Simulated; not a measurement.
# CuSc, PBE: a self-consistent calculation at fixed positions

Program: an electronic-structure code (development build), plane waves with its own PAW datasets. The cell is a known structure type with other elements put in, then strained and with its atoms displaced. It was generated, and needn't be a real material.

## Input

Lengths are in Å, energies in eV and positions fractional. Keys for the starting density, mixing and convergence are left out.

```yaml
crystal:
  lattice:
    - [3.166369, 0.007544, -0.017874]
    - [0.007544, 3.187517, 0.016023]
    - [-0.017874, 0.016023, 3.179388]
  atoms:
    - { symbol: Cu, position: [0.034882, 0.045184, 0.985863] }
    - { symbol: Sc, position: [0.408162, 0.56457, 0.491236] }
kpoints:
  mp_grid: { grid: [6, 6, 6], shift: [0.0, 0.5, 0.0] }
magnetization:
  spin_polarized: false
scf:
  occupations: { method: fermi_dirac }
  lower_state_search: "off"
hamiltonian:
  pseudopotentials: { kind: paw }
  xc: pbe
basis:
  ecutwfc: 420
```

## Result

- Free energy: -8761.1431 eV per cell, -4380.5715 eV per atom (its zero depends on the PAW datasets)
- Energy extrapolated to zero smearing: -8761.1179 eV per cell
- Valence electrons: 30
- k-points at the start of the run: 108
- Spin: not polarised

Electrons near each atom are the smooth valence density's integral over a sphere (radii in Å: Cu 1.40, Sc 1.40). The spheres may overlap, only waves up to 11 Å⁻¹ are summed, and the values aren't ionic charges.

| Atom | Electrons |
|---|---|
| Cu 1 | 18.79 |
| Sc 2 | 9.78 |

Long-wave Fourier components of the smooth valence density, as its integral over the cell times exp(-iG·r), in electrons:

| h k l | d, Å | Re | Im |
|---|---|---|---|
| 0 1 0 | 3.187 | 8.27 | -1.56 |
| 0 0 1 | 3.179 | 8.28 | 0.96 |
| 1 0 0 | 3.166 | 9.03 | -6.90 |
| 0 1 1 | 2.262 | 16.6 | -4.03 |
| 1 0 -1 | 2.256 | 15.9 | -1.40 |
| 1 1 0 | 2.252 | 15.5 | -5.15 |
| 1 -1 0 | 2.241 | 14.9 | 4.69 |
| 0 1 -1 | 2.240 | 15.7 | -6.56 |
| 1 0 1 | 2.231 | 15.9 | 1.16 |
| 1 -1 -1 | 1.845 | 8.30 | -3.20 |
| 1 1 -1 | 1.838 | 5.07 | -6.27 |
| 1 1 1 | 1.837 | 6.03 | -5.04 |
| 1 -1 1 | 1.819 | 8.43 | -1.51 |
| 0 2 0 | 1.594 | 9.62 | -6.91 |

This state isn't known to be the ground state.
